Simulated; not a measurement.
# In4Sb4Pt6Co2, PBE: a self-consistent calculation at fixed positions

Program: an electronic-structure code (development build), plane waves with its own PAW datasets. The cell is a stack of two films. It was generated, and needn't be a real material.

## Input

Lengths are in Å, energies in eV and positions fractional. Keys for the starting density, mixing and convergence are left out.

```yaml
crystal:
  lattice:
    - [5.450885, -0.009245, 0.017119]
    - [0.005778, -3.38811, -0.008601]
    - [0.052359, 0.042088, 16.61736]
  atoms:
    - { symbol: In, position: [0.413857, 0.132124, 0.069878] }
    - { symbol: In, position: [0.429742, 0.068669, 0.229181] }
    - { symbol: In, position: [0.426148, 0.071209, 0.403876] }
    - { symbol: In, position: [0.388939, 0.139177, 0.536232] }
    - { symbol: Sb, position: [0.93937, 0.416398, 0.082578] }
    - { symbol: Sb, position: [0.998987, 0.331962, 0.218441] }
    - { symbol: Sb, position: [0.000669, 0.421448, 0.387936] }
    - { symbol: Sb, position: [0.95576, 0.36858, 0.571113] }
    - { symbol: Pt, position: [0.226107, 0.305389, 0.760576] }
    - { symbol: Pt, position: [0.72129, 0.435333, 0.932741] }
    - { symbol: Pt, position: [0.707899, 0.324766, 0.76448] }
    - { symbol: Pt, position: [0.196692, 0.391849, 0.93228] }
    - { symbol: Pt, position: [0.403191, 0.785614, 0.683599] }
    - { symbol: Pt, position: [0.976278, 0.930499, 0.83936] }
    - { symbol: Co, position: [0.924045, 0.807377, 0.67225], spin: 3.0 }
    - { symbol: Co, position: [0.406017, 0.885589, 0.850938], spin: -3.0 }
kpoints:
  mp_grid: { grid: [4, 5, 1], shift: [0.5, 0.0, 0.5] }
magnetization:
  spin_polarized: true
scf:
  occupations: { method: fermi_dirac }
hamiltonian:
  pseudopotentials: { kind: paw }
  xc: pbe
basis:
  ecutwfc: 420
```

## Result

- Free energy: -133707.1894 eV per cell, -8356.6993 eV per atom (its zero depends on the PAW datasets)
- Energy extrapolated to zero smearing: -133706.9702 eV per cell
- Valence electrons: 254
- k-points at the start of the run: 10
- Spin: collinear

Electrons near each atom are the smooth valence density's integral over a sphere (radii in Å: In 1.40, Sb 1.40, Pt 1.40, Co 1.39). The spheres may overlap, only waves up to 11 Å⁻¹ are summed, and the values aren't ionic charges. The spin moments are the program's own, from other spheres that don't overlap.

| Atom | Electrons | Spin moment, μB |
|---|---|---|
| In 1 | 11.58 | 0.00 |
| In 2 | 11.64 | 0.00 |
| In 3 | 11.85 | 0.00 |
| In 4 | 11.90 | 0.00 |
| Sb 5 | 13.43 | 0.00 |
| Sb 6 | 13.52 | 0.00 |
| Sb 7 | 13.16 | 0.00 |
| Sb 8 | 13.37 | 0.00 |
| Pt 9 | 17.89 | -0.13 |
| Pt 10 | 17.03 | -0.12 |
| Pt 11 | 17.34 | -0.10 |
| Pt 12 | 17.26 | -0.16 |
| Pt 13 | 17.42 | -0.06 |
| Pt 14 | 17.71 | -0.13 |
| Co 15 | 17.04 | -0.33 |
| Co 16 | 17.18 | -1.66 |

Long-wave Fourier components of the smooth valence density, as its integral over the cell times exp(-iG·r), in electrons:

| h k l | d, Å | Re | Im |
|---|---|---|---|
| 0 0 1 | 16.617 | 20.8 | 62.1 |
| 0 0 2 | 8.309 | -27.1 | 14.4 |
| 0 0 3 | 5.539 | -8.35 | -4.89 |
| 1 0 0 | 5.451 | 15.7 | -21.4 |
| 1 0 1 | 5.189 | -0.89 | 1.92 |
| 1 0 -1 | 5.170 | -0.26 | 4.46 |
| 1 0 2 | 4.571 | 4.95 | -5.33 |
| 1 0 -2 | 4.544 | -9.17 | 8.68 |
| 0 0 4 | 4.154 | -9.84 | 12.1 |
| 1 0 3 | 3.897 | 2.88 | 13.7 |
| 1 0 -3 | 3.873 | 4.01 | 1.16 |
| 0 1 0 | 3.388 | -3.90 | -41.0 |
| 0 0 5 | 3.323 | 0.96 | -4.19 |
| 0 1 -1 | 3.323 | 11.5 | -12.9 |

This state isn't known to be the ground state.
